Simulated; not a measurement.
# Au2Se4Cs2, a composed functional: a self-consistent calculation at fixed positions

Program: an electronic-structure code (development build), plane waves with its own PAW datasets. The cell is a known structure type with other elements put in, at an estimated volume, with no exact symmetry. It was generated, and needn't be a real material.

## Input

Lengths are in Å, energies in eV and positions fractional. Keys for the starting density, mixing and convergence are left out.

```yaml
crystal:
  lattice:
    - [8.14773385, -0.00531062, -0.00684581]
    - [-0.00531062, 8.14643368, 0.00504433]
    - [-0.003259, 0.00240163, 3.87808711]
  atoms:
    - { symbol: Au, position: [0.510241, 0.99945, 0.001563] }
    - { symbol: Au, position: [0.965474, 0.484624, 0.026152] }
    - { symbol: Se, position: [0.351427, 0.214759, 0.503108] }
    - { symbol: Se, position: [0.857971, 0.375943, 0.533263] }
    - { symbol: Se, position: [0.679642, 0.850545, 0.446847] }
    - { symbol: Se, position: [0.230906, 0.657114, 0.433336] }
    - { symbol: Cs, position: [0.040226, 0.029027, 0.063527] }
    - { symbol: Cs, position: [0.494132, 0.529605, 0.921414] }
kpoints:
  mp_grid: { grid: [3, 3, 5], shift: [0.0, 0.0, 0.0] }
magnetization:
  spin_polarized: false
scf:
  occupations: { method: fermi_dirac }
  lower_state_search: "off"
hamiltonian:
  pseudopotentials: { kind: paw }
  xc: { exchange: { slater: 0.52, b88: 0.48 }, correlation: vwn5 }
basis:
  ecutwfc: 420
```

## Result

- Free energy: -59182.1034 eV per cell, -7397.7629 eV per atom (its zero depends on the PAW datasets)
- Energy extrapolated to zero smearing: -59182.0031 eV per cell
- Valence electrons: 120
- k-points at the start of the run: 23
- Spin: not polarised

Electrons near each atom are the smooth valence density's integral over a sphere (radii in Å: Au 1.40, Se 1.40, Cs 1.40). The spheres may overlap, only waves up to 11 Å⁻¹ are summed, and the values aren't ionic charges.

| Atom | Electrons |
|---|---|
| Au 1 | 17.63 |
| Au 2 | 17.96 |
| Se 3 | 14.79 |
| Se 4 | 15.29 |
| Se 5 | 14.85 |
| Se 6 | 14.79 |
| Cs 7 | 6.71 |
| Cs 8 | 6.77 |

Long-wave Fourier components of the smooth valence density, as its integral over the cell times exp(-iG·r), in electrons:

| h k l | d, Å | Re | Im |
|---|---|---|---|
| 1 0 0 | 8.148 | -4.87 | 0.97 |
| 0 1 0 | 8.146 | -6.75 | -2.15 |
| 1 -1 0 | 5.765 | -30.8 | 6.61 |
| 1 1 0 | 5.757 | -34.5 | -4.21 |
| 2 0 0 | 4.074 | 9.27 | 13.9 |
| 0 2 0 | 4.073 | 17.1 | 7.04 |
| 0 0 1 | 3.878 | -12.2 | -8.43 |
| 2 -1 0 | 3.646 | -26.1 | -7.60 |
| 1 -2 0 | 3.645 | 43.0 | 6.10 |
| 2 1 0 | 3.642 | 33.4 | -31.3 |
| 1 2 0 | 3.641 | -29.2 | 20.0 |
| 1 0 -1 | 3.504 | 5.75 | 6.54 |
| 0 1 1 | 3.503 | 13.8 | -2.20 |
| 0 1 -1 | 3.500 | -2.93 | 3.14 |

This state isn't known to be the ground state.
